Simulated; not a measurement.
# Ga4Ho2, r2SCAN: a self-consistent calculation at fixed positions

Program: an electronic-structure code (development build), plane waves with its own PAW datasets. The cell is a known structure type with other elements put in, at an estimated volume. It was generated, and needn't be a real material.

## Input

Lengths are in Å, energies in eV and positions fractional. Keys for the starting density, mixing and convergence are left out.

```yaml
crystal:
  lattice:
    - [0.0, 4.143044, 0.0]
    - [4.143044, 0.0, 0.0]
    - [2.071522, 2.071522, -6.826834]
  atoms:
    - { symbol: Ga, position: [0.4167, 0.4167, 0.1666] }
    - { symbol: Ga, position: [0.1667, 0.6667, 0.6666] }
    - { symbol: Ga, position: [0.3333, 0.8333, 0.3334] }
    - { symbol: Ga, position: [0.5833, 0.5833, 0.8334] }
    - { symbol: Ho, position: [0.0, 0.0, 0.0] }
    - { symbol: Ho, position: [0.75, 0.25, 0.5] }
kpoints:
  mp_grid: { grid: [5, 5, 3], shift: [0.0, 0.0, 0.0] }
magnetization:
  spin_polarized: false
scf:
  occupations: { method: fermi_dirac }
  lower_state_search: standard
hamiltonian:
  pseudopotentials: { kind: paw }
  xc: r2scan
basis:
  ecutwfc: 500
```

## Result

- Free energy: -37820.5039 eV per cell, -6303.4173 eV per atom (its zero depends on the PAW datasets)
- Energy extrapolated to zero smearing: -37820.1079 eV per cell
- Valence electrons: 94
- k-points at the start of the run: 24
- Spin: not polarised

Electrons near each atom are the smooth valence density's integral over a sphere (radii in Å: Ga 1.40, Ho 1.40). The spheres may overlap, only waves up to 11 Å⁻¹ are summed, and the values aren't ionic charges.

| Atom | Electrons |
|---|---|
| Ga 1 | 12.46 |
| Ga 2 | 12.46 |
| Ga 3 | 12.46 |
| Ga 4 | 12.46 |
| Ho 5 | 18.97 |
| Ho 6 | 18.97 |

Long-wave Fourier components of the smooth valence density, as the integral over the cell of the density times exp(-iG·r), in electrons:

| h k l | d, Å | Re | Im |
|---|---|---|---|
| 0 1 0 | 3.965 | -2.15 | 2.15 |
| 0 1 1 | 3.965 | -2.15 | -2.15 |
| 1 0 0 | 3.965 | -2.15 | -2.15 |
| 1 0 1 | 3.965 | -2.15 | 2.15 |
| 0 0 2 | 3.413 | 9.75 | 0.00 |
| 0 1 2 | 3.064 | 13.6 | -13.6 |
| 0 1 -1 | 3.064 | 13.7 | 13.7 |
| 1 0 2 | 3.064 | 13.6 | 13.6 |
| 1 0 -1 | 3.064 | 13.7 | -13.7 |
| 1 1 0 | 2.692 | 42.1 | 0.00 |
| 1 1 2 | 2.692 | 42.1 | 0.00 |
| 1 -1 1 | 2.692 | 42.1 | 0.00 |
| 1 -1 -1 | 2.692 | 42.1 | 0.00 |
| 0 1 3 | 2.280 | 24.0 | 24.0 |

This state isn't known to be the ground state. Spin polarisation was switched off, and a magnetic state may lie much lower.
